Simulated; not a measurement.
# O4Ag2Al2, a composed functional: a self-consistent calculation at fixed positions

Program: an electronic-structure code (development build), plane waves with its own PAW datasets. The cell is a known structure type with other elements put in, at an estimated volume. It was generated, and needn't be a real material.

## Input

Lengths are in Å, energies in eV and positions fractional. Keys for the starting density, mixing and convergence are left out.

```yaml
crystal:
  lattice:
    - [2.939377, 0.0, 0.0]
    - [-1.469689, 2.545578, 0.0]
    - [0.0, 0.0, 11.996879]
  atoms:
    - { symbol: O, position: [0.3333, 0.6667, 0.0804] }
    - { symbol: O, position: [0.6666, 0.3333, 0.5804] }
    - { symbol: O, position: [0.3333, 0.6667, 0.4196] }
    - { symbol: O, position: [0.6667, 0.3334, 0.9196] }
    - { symbol: Ag, position: [0.3333, 0.6667, 0.25] }
    - { symbol: Ag, position: [0.6666, 0.3333, 0.75] }
    - { symbol: Al, position: [0.0, 0.0, 0.0] }
    - { symbol: Al, position: [0.0, 0.0, 0.5] }
kpoints:
  mp_grid: { grid: [7, 7, 2], shift: [0.0, 0.0, 0.0] }
magnetization:
  spin_polarized: false
scf:
  occupations: { method: fermi_dirac }
  lower_state_search: "off"
hamiltonian:
  pseudopotentials: { kind: paw }
  xc: { exchange: rpw86, correlation: pbe }
basis:
  ecutwfc: 420
```

## Result

- Free energy: -18668.2674 eV per cell, -2333.5334 eV per atom (its zero depends on the PAW datasets)
- Energy extrapolated to zero smearing: -18668.2674 eV per cell
- Valence electrons: 68
- k-points at the start of the run: 50
- Spin: not polarised

Electrons near each atom are the smooth valence density's integral over a sphere (radii in Å: O 0.95, Ag 1.40, Al 1.40). The spheres may overlap, only waves up to 11 Å⁻¹ are summed, and the values aren't ionic charges.

| Atom | Electrons |
|---|---|
| O 1 | 5.83 |
| O 2 | 5.83 |
| O 3 | 5.83 |
| O 4 | 5.83 |
| Ag 5 | 18.28 |
| Ag 6 | 18.28 |
| Al 7 | 3.42 |
| Al 8 | 3.42 |

Long-wave Fourier components of the smooth valence density, as the integral over the cell of the density times exp(-iG·r), in electrons:

| h k l | d, Å | Re | Im |
|---|---|---|---|
| 0 0 2 | 5.998 | -18.1 | 0.00 |
| 0 0 4 | 2.999 | 18.5 | 0.00 |
| 0 1 0 | 2.546 | -18.7 | 0.00 |
| 1 -1 0 | 2.546 | -18.7 | -0.01 |
| 1 0 0 | 2.546 | -18.7 | 0.00 |
| 0 1 1 | 2.490 | 25.2 | 0.00 |
| 0 1 -1 | 2.490 | -25.2 | 0.00 |
| 1 -1 1 | 2.490 | 25.2 | 0.01 |
| 1 -1 -1 | 2.490 | -25.2 | -0.01 |
| 1 0 1 | 2.490 | -25.2 | -0.01 |
| 1 0 -1 | 2.490 | 25.2 | 0.01 |
| 0 1 2 | 2.343 | 6.28 | 0.00 |
| 0 1 -2 | 2.343 | 6.28 | 0.00 |
| 1 -1 2 | 2.343 | 6.29 | 0.00 |

This state isn't known to be the ground state.
